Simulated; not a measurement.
# Au2Hg2Se2, a composed functional: a self-consistent calculation at fixed positions

Program: an electronic-structure code (development build), plane waves with its own PAW datasets. The cell is a known structure type with other elements put in, then strained and with its atoms displaced. It was generated, and needn't be a real material.

## Input

Lengths are in Å, energies in eV and positions fractional. Keys for the starting density, mixing and convergence are left out.

```yaml
crystal:
  lattice:
    - [3.099757, 3.804561, 0.001125]
    - [3.092993, -3.799055, -0.000279]
    - [-0.000841, -0.001137, -6.153017]
  atoms:
    - { symbol: Au, position: [0.951197, 0.969601, 0.00964] }
    - { symbol: Au, position: [0.992297, 0.998885, 0.471082] }
    - { symbol: Hg, position: [0.376234, 0.650861, 0.783278] }
    - { symbol: Hg, position: [0.584979, 0.35197, 0.27943] }
    - { symbol: Se, position: [0.82241, 0.234795, 0.711696] }
    - { symbol: Se, position: [0.153203, 0.772216, 0.251231] }
kpoints:
  mp_grid: { grid: [2, 2, 2], shift: [0, 0, 0] }
magnetization:
  spin_polarized: false
scf:
  occupations: { method: fermi_dirac, width: 0.136 }
hamiltonian:
  pseudopotentials: { kind: paw }
  xc: { exchange: pbe, correlation: pbe, exx: { coeff: 0.347 } }
basis:
  ecutwfc: 420
```

## Result

The hybrid ran on the mesh above. Its free energy and density were then corrected to a 4×4×3 mesh, by adding the change that a PBE run showed between the two meshes.

- Free energy: -64864.6745 eV per cell, -10810.7791 eV per atom (its zero depends on the PAW datasets)
- Valence electrons: 110
- k-points at the start of the run: 8
- Spin: not polarised

Electrons near each atom are the smooth valence density's integral over a sphere (radii in Å: Au 1.40, Hg 1.40, Se 1.40). The spheres may overlap, only waves up to 11 Å⁻¹ are summed, and the values aren't ionic charges.

| Atom | Electrons |
|---|---|
| Au 1 | 18.23 |
| Au 2 | 18.67 |
| Hg 3 | 18.42 |
| Hg 4 | 18.47 |
| Se 5 | 15.48 |
| Se 6 | 16.22 |

Long-wave Fourier components of the smooth valence density, as its integral over the cell times exp(-iG·r), in electrons:

| h k l | d, Å | Re | Im |
|---|---|---|---|
| 0 0 1 | 6.153 | -2.86 | -4.52 |
| 1 0 0 | 4.806 | 18.2 | 3.36 |
| 0 1 0 | 4.798 | 14.6 | 3.11 |
| 1 -1 0 | 3.802 | 7.37 | 0.11 |
| 1 0 -1 | 3.788 | 1.48 | 0.32 |
| 1 0 1 | 3.787 | -4.68 | -5.42 |
| 0 1 1 | 3.783 | 0.57 | 6.33 |
| 0 1 -1 | 3.783 | -1.57 | 13.7 |
| 1 -1 -1 | 3.235 | 40.9 | 12.2 |
| 1 -1 1 | 3.234 | -37.3 | -2.78 |
| 1 1 0 | 3.096 | 67.2 | 10.3 |
| 0 0 2 | 3.076 | -21.4 | 7.65 |
| 1 1 -1 | 2.766 | -18.0 | 5.89 |
| 1 1 1 | 2.766 | 11.8 | 2.42 |

This state isn't known to be the ground state.
